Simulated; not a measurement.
# LaHg, r2SCAN: a self-consistent calculation at fixed positions

Program: an electronic-structure code (development build), plane waves with its own PAW datasets. The cell is a known structure type with other elements put in, at an estimated volume. It was generated, and needn't be a real material.

## Input

Lengths are in Å, energies in eV and positions fractional. Keys for the starting density, mixing and convergence are left out.

```yaml
crystal:
  lattice:
    - [3.984931, 0.0, 0.0]
    - [0.0, 3.984931, 0.0]
    - [0.0, 0.0, 3.984931]
  atoms:
    - { symbol: La, position: [0.5, 0.5, 0.5] }
    - { symbol: Hg, position: [0.0, 0.0, 0.0] }
kpoints:
  mp_grid: { grid: [5, 5, 5], shift: [0.5, 0.5, 0.5] }
magnetization:
  spin_polarized: false
scf:
  occupations: { method: fermi_dirac }
  lower_state_search: "off"
hamiltonian:
  pseudopotentials: { kind: paw }
  xc: r2scan
basis:
  ecutwfc: 500
```

## Result

- Free energy: -20093.6353 eV per cell, -10046.8177 eV per atom (its zero depends on the PAW datasets)
- Energy extrapolated to zero smearing: -20093.5850 eV per cell
- Valence electrons: 31
- k-points at the start of the run: 10
- Spin: not polarised

Electrons near each atom are the smooth valence density's integral over a sphere (radii in Å: La 1.40, Hg 1.40). The spheres may overlap, only waves up to 11 Å⁻¹ are summed, and the values aren't ionic charges.

| Atom | Electrons |
|---|---|
| La 1 | 8.11 |
| Hg 2 | 18.63 |

Long-wave Fourier components of the smooth valence density, as its integral over the cell times exp(-iG·r), in electrons:

| h k l | d, Å | Re | Im |
|---|---|---|---|
| 0 0 1 | 3.985 | 9.38 | 0.00 |
| 0 1 0 | 3.985 | 9.38 | 0.00 |
| 1 0 0 | 3.985 | 9.38 | 0.00 |
| 0 1 1 | 2.818 | 15.3 | 0.00 |
| 0 1 -1 | 2.818 | 15.3 | 0.00 |
| 1 0 1 | 2.818 | 15.3 | 0.00 |
| 1 0 -1 | 2.818 | 15.3 | 0.00 |
| 1 1 0 | 2.818 | 15.3 | 0.00 |
| 1 -1 0 | 2.818 | 15.3 | 0.00 |
| 1 1 1 | 2.301 | 7.04 | 0.00 |
| 1 1 -1 | 2.301 | 7.04 | 0.00 |
| 1 -1 1 | 2.301 | 7.04 | 0.00 |
| 1 -1 -1 | 2.301 | 7.04 | 0.00 |
| 0 0 2 | 1.992 | 9.07 | 0.00 |

This state isn't known to be the ground state.
